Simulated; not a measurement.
# NCH5, PBE: a self-consistent calculation at fixed positions

Program: an electronic-structure code (development build), plane waves with its own PAW datasets. The system is an isolated atom, molecule or cluster in a periodic box.

## Input

Lengths are in Å, energies in eV and positions fractional. Keys for the starting density, mixing and convergence are left out.

```yaml
crystal:
  lattice:
    - [13.775439, 0.0, 0.0]
    - [0.0, 14.300412, 0.0]
    - [0.0, 0.0, 14.24349]
  atoms:
    - { symbol: "N", position: [0.429168353, 0.467587722, 0.524154015] }
    - { symbol: C, position: [0.510936161, 0.523178686, 0.483895924] }
    - { symbol: H, position: [0.424399922, 0.408820068, 0.487460684] }
    - { symbol: H, position: [0.452215161, 0.448829475, 0.589546136] }
    - { symbol: H, position: [0.516078996, 0.501368692, 0.410453864] }
    - { symbol: H, position: [0.575600078, 0.496183072, 0.516862107] }
    - { symbol: H, position: [0.498510023, 0.591179932, 0.486860536] }
kpoints:
  mp_grid: { grid: [1, 1, 1], shift: [0.0, 0.0, 0.0] }
magnetization:
  spin_polarized: false
scf:
  occupations: { method: fermi_dirac }
  lower_state_search: "off"
hamiltonian:
  pseudopotentials: { kind: paw }
  xc: pbe
basis:
  ecutwfc: 420
```

## Result

- Free energy: -715.0008 eV per cell, -102.1430 eV per atom (its zero depends on the PAW datasets)
- Energy extrapolated to zero smearing: -715.0008 eV per cell
- Valence electrons: 14
- k-points at the start of the run: 1
- Spin: not polarised

Electrons near each atom are the smooth valence density's integral over a sphere (radii in Å: N 1.02, C 1.06, H 0.66). The spheres may overlap, only waves up to 11 Å⁻¹ are summed, and the values aren't ionic charges.

| Atom | Electrons |
|---|---|
| N 1 | 5.45 |
| C 2 | 4.78 |
| H 3 | 1.02 |
| H 4 | 0.97 |
| H 5 | 0.88 |
| H 6 | 0.90 |
| H 7 | 1.02 |

Long-wave Fourier components of the smooth valence density, as its integral over the cell times exp(-iG·r), in electrons:

| h k l | d, Å | Re | Im |
|---|---|---|---|
| 0 1 0 | 14.300 | -13.2 | -0.69 |
| 0 0 1 | 14.243 | -13.4 | 0.30 |
| 1 0 0 | 13.775 | -12.9 | -2.14 |
| 0 1 1 | 10.092 | 13.0 | 0.35 |
| 0 1 -1 | 10.092 | 12.3 | 0.92 |
| 1 1 0 | 9.921 | 11.4 | 2.50 |
| 1 -1 0 | 9.921 | 12.9 | 1.48 |
| 1 0 1 | 9.902 | 12.8 | 1.86 |
| 1 0 -1 | 9.902 | 11.8 | 2.24 |
| 1 1 1 | 8.141 | -11.7 | -2.29 |
| 1 1 -1 | 8.141 | -10.1 | -2.46 |
| 1 -1 1 | 8.141 | -12.5 | -1.17 |
| 1 -1 -1 | 8.141 | -12.2 | -1.70 |
| 0 2 0 | 7.150 | 11.2 | 1.27 |

This state isn't known to be the ground state.
